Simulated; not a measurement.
# Ge2Dy2Ni2, HSE06: a self-consistent calculation at fixed positions

Program: an electronic-structure code (development build), plane waves with its own PAW datasets. The cell is a known structure type with other elements put in, at an estimated volume. It was generated, and needn't be a real material.

## Input

Lengths are in Å, energies in eV and positions fractional. Keys for the starting density, mixing and convergence are left out.

```yaml
crystal:
  lattice:
    - [3.60463719, 0.0, 0.0]
    - [0.0, 3.60463719, 0.0]
    - [0.0, 0.0, 8.01766068]
  atoms:
    - { symbol: Ge, position: [0.0, 0.0, 0.0], spin: 0.0 }
    - { symbol: Ge, position: [0.5, 0.5, 0.0], spin: 0.0 }
    - { symbol: Dy, position: [0.0, 0.5, 0.628], spin: 5.0 }
    - { symbol: Dy, position: [0.5, 0.0, 0.372], spin: 5.0 }
    - { symbol: Ni, position: [0.0, 0.5, 0.249], spin: 2.0 }
    - { symbol: Ni, position: [0.5, 0.0, 0.751], spin: 2.0 }
kpoints:
  mp_grid: { grid: [3, 3, 1], shift: [0, 0, 0] }
magnetization:
  spin_polarized: true
scf:
  occupations: { method: fermi_dirac }
hamiltonian:
  pseudopotentials: { kind: paw }
  xc: hse06
basis:
  ecutwfc: 420
```

## Result

The hybrid ran on the mesh above. Its free energy and density were then corrected to a 5×5×3 mesh, by adding the change that a PBE run showed between the two meshes.

- Free energy: -41480.9000 eV per cell, -6913.4833 eV per atom (its zero depends on the PAW datasets)
- Valence electrons: 104
- Spin: collinear
- Total spin moment of the cell: about 10.4 μB

Electrons near each atom are the smooth valence density's integral over a sphere (radii in Å: Ge 1.40, Dy 1.40, Ni 1.38). The spheres may overlap, only waves up to 11 Å⁻¹ are summed, and the values aren't ionic charges. The spin moments are the program's own, from other spheres that don't overlap.

| Atom | Electrons | Spin moment, μB |
|---|---|---|
| Ge 1 | 13.13 | 0.07 |
| Ge 2 | 13.13 | 0.07 |
| Dy 3 | 17.85 | 5.07 |
| Dy 4 | 17.85 | 5.07 |
| Ni 5 | 17.83 | -0.02 |
| Ni 6 | 17.83 | -0.02 |

Long-wave Fourier components of the smooth valence density, as its integral over the cell times exp(-iG·r), in electrons:

| h k l | d, Å | Re | Im |
|---|---|---|---|
| 0 0 1 | 8.018 | 0.91 | 0.00 |
| 0 0 2 | 4.009 | -9.69 | 0.00 |
| 0 1 1 | 3.288 | 0.00 | 9.51 |
| 0 1 -1 | 3.288 | 0.00 | -9.50 |
| 1 0 1 | 3.288 | 0.00 | -9.50 |
| 1 0 -1 | 3.288 | 0.00 | 9.50 |
| 0 1 2 | 2.680 | 0.00 | 23.0 |
| 0 1 -2 | 2.680 | 0.00 | -23.0 |
| 1 0 2 | 2.680 | 0.00 | -23.0 |
| 1 0 -2 | 2.680 | 0.00 | 23.0 |
| 0 0 3 | 2.673 | 35.0 | 0.00 |
| 1 1 0 | 2.549 | -29.5 | 0.00 |
| 1 -1 0 | 2.549 | -29.5 | 0.00 |
| 1 1 1 | 2.429 | 31.5 | 0.00 |

A later search on this cell and these settings reached a lower state, so the state above isn't the ground state. A hybrid can settle in a wrong state on a partly filled d or f shell, so these values are doubtful.
